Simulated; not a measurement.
# P, r2SCAN: a self-consistent calculation at fixed positions

Program: an electronic-structure code (development build), plane waves with its own PAW datasets. The system is an isolated atom, molecule or cluster in a periodic box.

## Input

Lengths are in Å, energies in eV and positions fractional. Keys for the starting density, mixing and convergence are left out.

```yaml
crystal:
  lattice:
    - [11.339505, 0.0, 0.0]
    - [0.0, 8.717032, 0.0]
    - [0.0, 0.0, 10.668433]
  atoms:
    - { symbol: P, position: [0.617381, 0.021777, 0.172321] }
kpoints:
  mp_grid: { grid: [1, 1, 1], shift: [0.0, 0.0, 0.0] }
magnetization:
  spin_polarized: false
scf:
  occupations: { method: fermi_dirac }
  lower_state_search: "off"
hamiltonian:
  pseudopotentials: { kind: paw }
  xc: r2scan
basis:
  ecutwfc: 500
```

## Result

- Free energy: -753.7199 eV per cell, -753.7199 eV per atom (its zero depends on the PAW datasets)
- Energy extrapolated to zero smearing: -753.5120 eV per cell
- Valence electrons: 5
- k-points at the start of the run: 1
- Spin: not polarised

Electrons near each atom are the smooth valence density's integral over a sphere (radii in Å: P 1.39). The spheres may overlap, only waves up to 11 Å⁻¹ are summed, and the values aren't ionic charges.

| Atom | Electrons |
|---|---|
| P 1 | 3.68 |

Long-wave Fourier components of the smooth valence density, as its integral over the cell times exp(-iG·r), in electrons:

| h k l | d, Å | Re | Im |
|---|---|---|---|
| 1 0 0 | 11.339 | -3.41 | 3.10 |
| 0 0 1 | 10.668 | 2.14 | -4.03 |
| 0 1 0 | 8.717 | 4.32 | -0.59 |
| 1 0 1 | 7.770 | 1.04 | 4.08 |
| 1 0 -1 | 7.770 | -3.96 | -1.42 |
| 1 1 0 | 6.911 | -2.58 | 3.08 |
| 1 -1 0 | 6.911 | -3.32 | 2.27 |
| 0 1 1 | 6.750 | 1.37 | -3.74 |
| 0 1 -1 | 6.750 | 2.33 | 3.23 |
| 1 1 1 | 5.800 | 1.39 | 3.41 |
| 1 1 -1 | 5.800 | -3.60 | -0.76 |
| 1 -1 1 | 5.800 | 0.41 | 3.65 |
| 1 -1 -1 | 5.800 | -3.26 | -1.70 |
| 2 0 0 | 5.670 | 0.35 | -3.61 |

This state isn't known to be the ground state.
